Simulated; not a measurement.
# Cu2Ni2, PBEsol: a self-consistent calculation at fixed positions

Program: an electronic-structure code (development build), plane waves with its own PAW datasets. The cell is a known structure type with other elements put in, at an estimated volume. It was generated, and needn't be a real material.

## Input

Lengths are in Å, energies in eV and positions fractional. Keys for the starting density, mixing and convergence are left out.

```yaml
crystal:
  lattice:
    - [2.812384, 0.0, 0.0]
    - [0.0, 5.624768, 0.0]
    - [0.0, 0.0, 2.812384]
  atoms:
    - { symbol: Cu, position: [0.0, 0.0, 0.0] }
    - { symbol: Ni, position: [0.5, 0.25, 0.5], spin: 1.27, spin_axis: [0.0, 0.0, 1.0] }
    - { symbol: Cu, position: [0.0, 0.5, 0.0] }
    - { symbol: Ni, position: [0.5, 0.75, 0.5], spin: 1.27, spin_axis: [0.86603, 0.0, -0.5] }
kpoints:
  mp_grid: { grid: [6, 3, 6], shift: [0.5, 0.5, 0.5] }
magnetization:
  noncollinear: true
  spin_orbit: false
scf:
  occupations: { method: gaussian, width: 0.2506 }
hamiltonian:
  pseudopotentials: { kind: paw }
  xc: pbesol
basis:
  ecutwfc: 420
```

## Result

The moments were held by a constraint that the input above leaves out: spin_locking {"lock_directions": true}.

- Free energy: -24787.2209 eV per cell, -6196.8052 eV per atom (its zero depends on the PAW datasets)
- Energy extrapolated to zero smearing: -24787.1401 eV per cell
- Valence electrons: 74
- k-points at the start of the run: 12
- Spin: spinor wavefunctions, with every site's spin moment under 0.01 μB

Electrons near each atom are the smooth valence density's integral over a sphere (radii in Å: Cu 1.40, Ni 1.38). The spheres may overlap, only waves up to 11 Å⁻¹ are summed, and the values aren't ionic charges.

| Atom | Electrons |
|---|---|
| Cu 1 | 18.91 |
| Ni 2 | 17.83 |
| Cu 3 | 18.91 |
| Ni 4 | 17.83 |

Long-wave Fourier components of the smooth valence density, as the integral over the cell of the density times exp(-iG·r), in electrons:

| h k l | d, Å | Re | Im |
|---|---|---|---|
| 0 0 1 | 2.812 | 1.88 | 0.00 |
| 0 2 0 | 2.812 | 1.88 | 0.00 |
| 1 0 0 | 2.812 | 1.88 | 0.00 |
| 0 2 1 | 1.989 | 43.3 | 0.00 |
| 0 2 -1 | 1.989 | 43.3 | 0.00 |
| 1 0 1 | 1.989 | 43.3 | 0.00 |
| 1 0 -1 | 1.989 | 43.3 | 0.00 |
| 1 2 0 | 1.989 | 43.3 | 0.00 |
| 1 -2 0 | 1.989 | 43.3 | 0.00 |
| 1 2 1 | 1.624 | 1.57 | 0.00 |
| 1 2 -1 | 1.624 | 1.57 | 0.00 |
| 1 -2 1 | 1.624 | 1.57 | 0.00 |
| 1 -2 -1 | 1.624 | 1.57 | 0.00 |
| 0 0 2 | 1.406 | 30.2 | 0.00 |
